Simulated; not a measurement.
# Ca4Se4, revPBE: a self-consistent calculation at fixed positions

Program: an electronic-structure code (development build), plane waves with its own PAW datasets. The cell is strained, with displaced atoms. It was generated, and needn't be a real material.

## Input

Lengths are in Å, energies in eV and positions fractional. Keys for the starting density, mixing and convergence are left out.

```yaml
crystal:
  lattice:
    - [-2.866357, 0.093115, 2.845624]
    - [3.048698, -5.925002, 2.841734]
    - [3.090478, 6.153013, 3.255976]
  atoms:
    - { symbol: Ca, position: [0.040556, 0.989971, 0.000666] }
    - { symbol: Ca, position: [0.001922, 0.527154, 0.508256] }
    - { symbol: Ca, position: [0.360006, 0.968184, 0.494175] }
    - { symbol: Ca, position: [0.436952, 0.496308, 0.011081] }
    - { symbol: Se, position: [0.12417, 0.1799, 0.74678] }
    - { symbol: Se, position: [0.910939, 0.728885, 0.248597] }
    - { symbol: Se, position: [0.514471, 0.285266, 0.240906] }
    - { symbol: Se, position: [0.48356, 0.771053, 0.72754] }
kpoints:
  mp_grid: { grid: [5, 3, 3], shift: [0.0, 0.0, 0.5] }
magnetization:
  spin_polarized: false
scf:
  occupations: { method: fermi_dirac, width: 0.0939 }
  lower_state_search: "off"
hamiltonian:
  pseudopotentials: { kind: paw }
  xc: revpbe
basis:
  ecutwfc: 420
```

## Result

- Free energy: -29185.9958 eV per cell, -3648.2495 eV per atom (its zero depends on the PAW datasets)
- Energy extrapolated to zero smearing: -29185.9958 eV per cell
- Valence electrons: 104
- k-points at the start of the run: 23
- Spin: not polarised

Electrons near each atom are the smooth valence density's integral over a sphere (radii in Å: Ca 1.40, Se 1.40). The spheres may overlap, only waves up to 11 Å⁻¹ are summed, and the values aren't ionic charges.

| Atom | Electrons |
|---|---|
| Ca 1 | 8.46 |
| Ca 2 | 8.45 |
| Ca 3 | 8.83 |
| Ca 4 | 8.48 |
| Se 5 | 15.31 |
| Se 6 | 15.18 |
| Se 7 | 15.12 |
| Se 8 | 15.19 |

Long-wave Fourier components of the smooth valence density, as its integral over the cell times exp(-iG·r), in electrons:

| h k l | d, Å | Re | Im |
|---|---|---|---|
| 0 0 1 | 7.209 | -1.46 | -0.64 |
| 0 1 0 | 6.854 | 3.05 | 4.93 |
| 0 1 -1 | 6.028 | 0.30 | -18.3 |
| 0 1 1 | 4.322 | -1.33 | 7.30 |
| 1 0 0 | 4.036 | -2.81 | -12.3 |
| 0 1 -2 | 3.721 | -4.28 | 0.12 |
| 0 0 2 | 3.604 | -22.9 | -6.70 |
| 0 2 -1 | 3.572 | -6.73 | -2.18 |
| 1 0 1 | 3.551 | 16.0 | 0.74 |
| 1 -1 0 | 3.528 | 15.9 | -11.8 |
| 1 0 -1 | 3.492 | -17.9 | 2.10 |
| 1 1 0 | 3.429 | -5.50 | -5.70 |
| 0 2 0 | 3.427 | -17.4 | -2.70 |
| 1 -1 1 | 3.426 | -15.1 | 4.19 |

This state isn't known to be the ground state.
